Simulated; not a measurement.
# SrTeGa4Se4, a composed functional: a self-consistent calculation at fixed positions

Program: an electronic-structure code (development build), plane waves with its own PAW datasets. The cell is a crystal's, with a point defect. It was generated, and needn't be a real material.

## Input

Lengths are in Å, energies in eV and positions fractional. Keys for the starting density, mixing and convergence are left out.

```yaml
crystal:
  lattice:
    - [-0.124007, 7.210583, -0.131692]
    - [7.014196, -0.124007, 0.009399]
    - [3.438156, 3.640502, -5.498516]
  atoms:
    - { symbol: Sr, position: [0.018862, 0.019277, 0.958121] }
    - { symbol: Te, position: [0.784133, 0.27847, 0.454264] }
    - { symbol: Ga, position: [0.597523, 0.405862, 0.187343] }
    - { symbol: Ga, position: [0.156382, 0.465159, 0.67643] }
    - { symbol: Ga, position: [0.220749, 0.406779, 0.179444] }
    - { symbol: Ga, position: [0.16363, 0.859969, 0.680655] }
    - { symbol: Se, position: [0.93891, 0.677835, 0.660697] }
    - { symbol: Se, position: [0.431178, 0.638509, 0.155147] }
    - { symbol: Se, position: [0.39117, 0.664482, 0.66493] }
    - { symbol: Se, position: [0.408544, 0.205953, 0.168105] }
kpoints:
  mp_grid: { grid: [3, 3, 4], shift: [0.0, 0.5, 0.0] }
magnetization:
  spin_polarized: false
scf:
  occupations: { method: fermi_dirac }
  lower_state_search: "off"
hamiltonian:
  pseudopotentials: { kind: paw }
  xc:
    exchange: { pbe: { weight: 1.0, kappa: 0.555, mu: 0.2243 } }
    correlation: pbesol
basis:
  ecutwfc: 420
```

## Result

- Free energy: -47566.0057 eV per cell, -4756.6006 eV per atom (its zero depends on the PAW datasets)
- Energy extrapolated to zero smearing: -47565.9534 eV per cell
- Valence electrons: 142
- k-points at the start of the run: 19
- Spin: not polarised

Electrons near each atom are the smooth valence density's integral over a sphere (radii in Å: Sr 1.40, Te 1.40, Ga 1.40, Se 1.40). The spheres may overlap, only waves up to 11 Å⁻¹ are summed, and the values aren't ionic charges.

| Atom | Electrons |
|---|---|
| Sr 1 | 8.18 |
| Te 2 | 14.08 |
| Ga 3 | 12.89 |
| Ga 4 | 12.73 |
| Ga 5 | 13.04 |
| Ga 6 | 12.76 |
| Se 7 | 15.37 |
| Se 8 | 15.64 |
| Se 9 | 15.46 |
| Se 10 | 15.78 |

Long-wave Fourier components of the smooth valence density, as its integral over the cell times exp(-iG·r), in electrons:

| h k l | d, Å | Re | Im |
|---|---|---|---|
| 1 0 1 | 6.107 | -9.11 | 29.3 |
| 1 0 0 | 5.907 | -7.15 | -29.3 |
| 0 1 0 | 5.896 | -36.9 | 1.57 |
| 0 1 1 | 5.887 | -37.9 | -0.19 |
| 0 0 1 | 5.435 | -6.33 | -1.61 |
| 1 -1 0 | 5.114 | -0.47 | 0.22 |
| 1 1 1 | 4.939 | -4.11 | 1.47 |
| 1 -1 1 | 3.775 | 26.9 | -15.5 |
| 1 1 2 | 3.699 | 26.3 | -15.4 |
| 1 -1 -1 | 3.675 | 27.4 | 17.4 |
| 1 1 0 | 3.613 | 25.3 | 13.4 |
| 2 0 1 | 3.602 | 23.2 | -2.29 |
| 0 2 1 | 3.506 | 22.1 | 0.27 |
| 1 0 2 | 3.285 | -20.8 | 43.0 |

This state isn't known to be the ground state.
